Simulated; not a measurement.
# BrNi, PBE: a self-consistent calculation at fixed positions

Program: an electronic-structure code (development build), plane waves with its own PAW datasets. The system is an isolated atom, molecule or cluster in a periodic box.

## Input

Lengths are in Å, energies in eV and positions fractional. Keys for the starting density, mixing and convergence are left out.

```yaml
crystal:
  lattice:
    - [10.402314, 0.0, 0.0]
    - [0.0, 9.752212, 0.0]
    - [0.0, 0.0, 7.653383]
  atoms:
    - { symbol: Br, position: [0.751083, 0.760299, 0.601766] }
    - { symbol: Ni, position: [0.961263, 0.84493, 0.510509] }
kpoints:
  mp_grid: { grid: [1, 1, 1], shift: [0.0, 0.0, 0.0] }
magnetization:
  spin_polarized: false
scf:
  occupations: { method: fermi_dirac }
  lower_state_search: "off"
hamiltonian:
  pseudopotentials: { kind: paw }
  xc: pbe
basis:
  ecutwfc: 420
```

## Result

- Free energy: -8619.9783 eV per cell, -4309.9891 eV per atom (its zero depends on the PAW datasets)
- Energy extrapolated to zero smearing: -8619.8178 eV per cell
- Valence electrons: 25
- k-points at the start of the run: 1
- Spin: not polarised

Electrons near each atom are the smooth valence density's integral over a sphere (radii in Å: Br 1.40, Ni 1.38). The spheres may overlap, only waves up to 11 Å⁻¹ are summed, and the values aren't ionic charges.

| Atom | Electrons |
|---|---|
| Br 1 | 5.96 |
| Ni 2 | 16.90 |

Long-wave Fourier components of the smooth valence density, as its integral over the cell times exp(-iG·r), in electrons:

| h k l | d, Å | Re | Im |
|---|---|---|---|
| 1 0 0 | 10.402 | 16.8 | 11.0 |
| 0 1 0 | 9.752 | 10.1 | 20.9 |
| 0 0 1 | 7.653 | -21.9 | 4.89 |
| 1 1 0 | 7.115 | -0.49 | 16.3 |
| 1 -1 0 | 7.115 | 18.6 | -10.8 |
| 1 0 1 | 6.165 | -19.7 | -7.55 |
| 1 0 -1 | 6.165 | -12.3 | -9.89 |
| 0 1 1 | 6.021 | -13.8 | -17.3 |
| 0 1 -1 | 6.021 | -5.14 | -19.0 |
| 1 1 1 | 5.211 | -2.47 | -18.1 |
| 1 1 -1 | 5.211 | 0.14 | -12.6 |
| 1 -1 1 | 5.211 | -15.6 | 14.3 |
| 1 -1 -1 | 5.211 | -16.7 | 6.45 |
| 2 0 0 | 5.201 | 8.80 | 7.82 |

This state isn't known to be the ground state.
